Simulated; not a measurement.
# V2N2, a composed functional: a self-consistent calculation at fixed positions

Program: an electronic-structure code (development build), plane waves with its own PAW datasets. The cell is a known structure type with other elements put in, at an estimated volume. It was generated, and needn't be a real material.

## Input

Lengths are in Å, energies in eV and positions fractional. Keys for the starting density, mixing and convergence are left out.

```yaml
crystal:
  lattice:
    - [1.540277, 2.667833, 0.0]
    - [-1.540277, 2.667833, 0.0]
    - [0.0, 0.0, 5.030271]
  atoms:
    - { symbol: V, position: [0.3333, 0.3334, 0.0], spin: 2.0 }
    - { symbol: V, position: [0.6666, 0.6667, 0.5], spin: 2.0 }
    - { symbol: "N", position: [0.3333, 0.3334, 0.382] }
    - { symbol: "N", position: [0.6666, 0.6667, 0.882] }
kpoints:
  mp_grid: { grid: [7, 7, 4], shift: [0, 0, 0] }
magnetization:
  spin_polarized: true
scf:
  occupations: { method: gaussian, width: 0.0208 }
hamiltonian:
  pseudopotentials: { kind: paw }
  xc:
    exchange: pbe
    correlation: pbe
    exx: [{ coeff: 0.271, omega: 0.446 }, { coeff: 0.137 }]
basis:
  ecutwfc: 420
```

## Result

- Free energy: -6593.4143 eV per cell, -1648.3536 eV per atom (its zero depends on the PAW datasets)
- Energy extrapolated to zero smearing: -6593.4142 eV per cell
- Valence electrons: 36
- k-points at the start of the run: 48
- Spin: collinear
- Total spin moment of the cell: about 4.0 μB

Electrons near each atom are the smooth valence density's integral over a sphere (radii in Å: V 1.40, N 1.02). The spheres may overlap, only waves up to 11 Å⁻¹ are summed, and the values aren't ionic charges. The spin moments are the program's own, from other spheres that don't overlap.

| Atom | Electrons | Spin moment, μB |
|---|---|---|
| V 1 | 13.43 | 1.47 |
| V 2 | 13.43 | 1.47 |
| N 3 | 5.26 | -0.11 |
| N 4 | 5.26 | -0.11 |

Long-wave Fourier components of the smooth valence density, as its integral over the cell times exp(-iG·r), in electrons:

| h k l | d, Å | Re | Im |
|---|---|---|---|
| 1 0 0 | 2.668 | -10.9 | 0.00 |
| 0 1 0 | 2.668 | -10.9 | 0.00 |
| 1 1 0 | 2.668 | -10.9 | 0.00 |
| 0 0 2 | 2.515 | 15.0 | 6.00 |
| 0 1 1 | 2.357 | -3.24 | -8.36 |
| 0 1 -1 | 2.357 | 3.24 | -8.36 |
| 1 0 1 | 2.357 | -3.24 | -8.36 |
| 1 0 -1 | 2.357 | 3.24 | -8.36 |
| 1 1 1 | 2.357 | 3.24 | 8.36 |
| 1 1 -1 | 2.357 | -3.24 | 8.36 |
| 0 1 2 | 1.830 | -5.38 | -1.67 |
| 0 1 -2 | 1.830 | -5.38 | 1.68 |
| 1 0 2 | 1.830 | -5.38 | -1.68 |
| 1 0 -2 | 1.830 | -5.38 | 1.67 |

This state isn't known to be the ground state.
